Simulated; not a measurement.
# Co4N2, PBE: a self-consistent calculation at fixed positions

Program: an electronic-structure code (development build), plane waves with its own PAW datasets. The cell is strained, with displaced atoms. It was generated, and needn't be a real material.

## Input

Lengths are in Å, energies in eV and positions fractional. Keys for the starting density, mixing and convergence are left out.

```yaml
crystal:
  lattice:
    - [2.967286, -0.033741, -0.013645]
    - [-0.054458, 4.680246, 0.014089]
    - [-0.020774, 0.01329, 4.524042]
  atoms:
    - { symbol: Co, position: [0.987597, 0.327355, 0.270076] }
    - { symbol: Co, position: [0.517387, 0.174264, 0.765821] }
    - { symbol: Co, position: [0.002792, 0.681825, 0.753866] }
    - { symbol: Co, position: [0.507579, 0.828445, 0.225543] }
    - { symbol: "N", position: [0.988114, 0.000435, 0.99656] }
    - { symbol: "N", position: [0.510796, 0.497745, 0.501014] }
kpoints:
  mp_grid: { grid: [6, 4, 4], shift: [0.0, 0.5, 0.5] }
magnetization:
  spin_polarized: false
scf:
  occupations: { method: fermi_dirac }
  lower_state_search: "off"
hamiltonian:
  pseudopotentials: { kind: paw }
  xc: pbe
basis:
  ecutwfc: 420
```

## Result

- Free energy: -21271.3426 eV per cell, -3545.2238 eV per atom (its zero depends on the PAW datasets)
- Energy extrapolated to zero smearing: -21271.2293 eV per cell
- Valence electrons: 78
- k-points at the start of the run: 48
- Spin: not polarised

Electrons near each atom are the smooth valence density's integral over a sphere (radii in Å: Co 1.39, N 1.02). The spheres may overlap, only waves up to 11 Å⁻¹ are summed, and the values aren't ionic charges.

| Atom | Electrons |
|---|---|
| Co 1 | 16.98 |
| Co 2 | 17.08 |
| Co 3 | 17.02 |
| Co 4 | 17.03 |
| N 5 | 4.99 |
| N 6 | 4.89 |

Long-wave Fourier components of the smooth valence density, as its integral over the cell times exp(-iG·r), in electrons:

| h k l | d, Å | Re | Im |
|---|---|---|---|
| 0 1 0 | 4.679 | 0.72 | 0.20 |
| 0 0 1 | 4.524 | 2.22 | 0.33 |
| 0 1 1 | 3.262 | 8.64 | 2.96 |
| 0 1 -1 | 3.243 | 9.45 | 1.87 |
| 1 0 0 | 2.967 | 0.03 | 3.22 |
| 1 -1 0 | 2.532 | -16.6 | 0.12 |
| 1 0 -1 | 2.491 | 1.16 | -0.03 |
| 1 1 0 | 2.480 | -13.3 | 0.90 |
| 1 0 1 | 2.470 | 1.87 | 0.24 |
| 0 2 0 | 2.340 | -20.3 | 1.03 |
| 0 0 2 | 2.262 | -36.2 | 2.13 |
| 1 -1 -1 | 2.220 | -36.7 | -0.20 |
| 1 -1 1 | 2.199 | 35.1 | -0.56 |
| 1 1 -1 | 2.179 | 36.2 | -0.27 |

This state isn't known to be the ground state.
